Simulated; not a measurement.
# S4Sb4I4, a composed functional: a self-consistent calculation at fixed positions

Program: an electronic-structure code (development build), plane waves with its own PAW datasets. The cell matches entry 1535787 of the Crystallography Open Database, at 0.996 times its volume per atom.

## Input

Lengths are in Å, energies in eV and positions fractional. Keys for the starting density, mixing and convergence are left out.

```yaml
crystal:
  lattice:
    - [8.479265, 0.0, 0.0]
    - [0.0, 10.087229, 0.0]
    - [0.0, 0.0, 4.15474]
  atoms:
    - { symbol: S, position: [0.835, 0.06, 0.25] }
    - { symbol: S, position: [0.165, 0.94, 0.75] }
    - { symbol: S, position: [0.335, 0.44, 0.25] }
    - { symbol: S, position: [0.665, 0.56, 0.75] }
    - { symbol: Sb, position: [0.118, 0.13, 0.25] }
    - { symbol: Sb, position: [0.882, 0.87, 0.75] }
    - { symbol: Sb, position: [0.618, 0.37, 0.25] }
    - { symbol: Sb, position: [0.382, 0.63, 0.75] }
    - { symbol: I, position: [0.515, 0.825, 0.25] }
    - { symbol: I, position: [0.485, 0.175, 0.75] }
    - { symbol: I, position: [0.015, 0.675, 0.25] }
    - { symbol: I, position: [0.985, 0.325, 0.75] }
kpoints:
  mp_grid: { grid: [2, 2, 4], shift: [0.0, 0.0, 0.0] }
magnetization:
  spin_polarized: false
scf:
  occupations: { method: fermi_dirac, width: 0.0502 }
  lower_state_search: "off"
hamiltonian:
  pseudopotentials: { kind: paw }
  xc: { exchange: r2scan, correlation: pbe }
basis:
  ecutwfc: 500
```

## Result

- Free energy: -59732.4620 eV per cell, -4977.7052 eV per atom (its zero depends on the PAW datasets)
- Energy extrapolated to zero smearing: -59732.4620 eV per cell
- Valence electrons: 152
- k-points at the start of the run: 12
- Spin: not polarised

Electrons near each atom are the smooth valence density's integral over a sphere (radii in Å: S 1.32, Sb 1.40, I 1.40). The spheres may overlap, only waves up to 11 Å⁻¹ are summed, and the values aren't ionic charges.

| Atom | Electrons |
|---|---|
| S 1 | 5.25 |
| S 2 | 5.25 |
| S 3 | 5.25 |
| S 4 | 5.25 |
| Sb 5 | 12.79 |
| Sb 6 | 12.79 |
| Sb 7 | 12.79 |
| Sb 8 | 12.79 |
| I 9 | 15.09 |
| I 10 | 15.09 |
| I 11 | 15.09 |
| I 12 | 15.09 |

Long-wave Fourier components of the smooth valence density, as its integral over the cell times exp(-iG·r), in electrons:

| h k l | d, Å | Re | Im |
|---|---|---|---|
| 1 1 0 | 6.491 | 8.59 | 0.00 |
| 1 -1 0 | 6.491 | 8.59 | 0.00 |
| 0 2 0 | 5.044 | -22.5 | 0.00 |
| 1 2 0 | 4.335 | -24.1 | 0.00 |
| 1 -2 0 | 4.335 | 24.1 | 0.00 |
| 2 0 0 | 4.240 | 46.3 | 0.00 |
| 2 1 0 | 3.909 | -17.5 | 0.00 |
| 2 -1 0 | 3.909 | 17.5 | 0.00 |
| 0 1 1 | 3.842 | 7.60 | 0.00 |
| 0 1 -1 | 3.842 | -7.60 | 0.00 |
| 1 1 1 | 3.499 | -5.76 | 0.00 |
| 1 1 -1 | 3.499 | 5.76 | 0.00 |
| 1 -1 1 | 3.499 | -5.76 | 0.00 |
| 1 -1 -1 | 3.499 | 5.76 | 0.00 |

This state isn't known to be the ground state.
